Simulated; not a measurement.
# Ba, PBEsol: a self-consistent calculation at fixed positions

Program: an electronic-structure code (development build), plane waves with its own PAW datasets. The system is an isolated atom, molecule or cluster in a periodic box.

## Input

Lengths are in Å, energies in eV and positions fractional. Keys for the starting density, mixing and convergence are left out.

```yaml
crystal:
  lattice:
    - [8.462027, 0.0, 0.0]
    - [0.0, 10.299849, 0.0]
    - [0.0, 0.0, 8.837691]
  atoms:
    - { symbol: Ba, position: [0.605759, 0.451764, 0.67385] }
kpoints:
  mp_grid: { grid: [1, 1, 1], shift: [0.0, 0.0, 0.0] }
magnetization:
  spin_polarized: false
scf:
  occupations: { method: fermi_dirac }
  lower_state_search: "off"
hamiltonian:
  pseudopotentials: { kind: paw }
  xc: pbesol
basis:
  ecutwfc: 420
```

## Result

- Free energy: -5860.7425 eV per cell, -5860.7425 eV per atom (its zero depends on the PAW datasets)
- Energy extrapolated to zero smearing: -5860.7364 eV per cell
- Valence electrons: 10
- k-points at the start of the run: 1
- Spin: not polarised

Electrons near each atom are the smooth valence density's integral over a sphere (radii in Å: Ba 1.40). The spheres may overlap, only waves up to 11 Å⁻¹ are summed, and the values aren't ionic charges.

| Atom | Electrons |
|---|---|
| Ba 1 | 7.19 |

Long-wave Fourier components of the smooth valence density, as its integral over the cell times exp(-iG·r), in electrons:

| h k l | d, Å | Re | Im |
|---|---|---|---|
| 0 1 0 | 10.300 | -8.34 | -2.61 |
| 0 0 1 | 8.838 | -3.82 | 7.36 |
| 1 0 0 | 8.462 | -6.40 | 5.01 |
| 0 1 1 | 6.707 | 5.23 | -5.27 |
| 0 1 -1 | 6.707 | 1.29 | 7.30 |
| 1 1 0 | 6.538 | 6.83 | -2.58 |
| 1 -1 0 | 6.538 | 4.14 | -6.01 |
| 1 0 1 | 6.112 | -1.29 | -6.88 |
| 1 0 -1 | 6.112 | 6.37 | 2.90 |
| 1 1 1 | 5.256 | -0.74 | 6.33 |
| 1 1 -1 | 5.256 | -4.74 | -4.25 |
| 1 -1 1 | 5.256 | 2.99 | 5.63 |
| 1 -1 -1 | 5.256 | -6.32 | -0.79 |
| 0 2 0 | 5.150 | 5.24 | 3.63 |

This state isn't known to be the ground state.
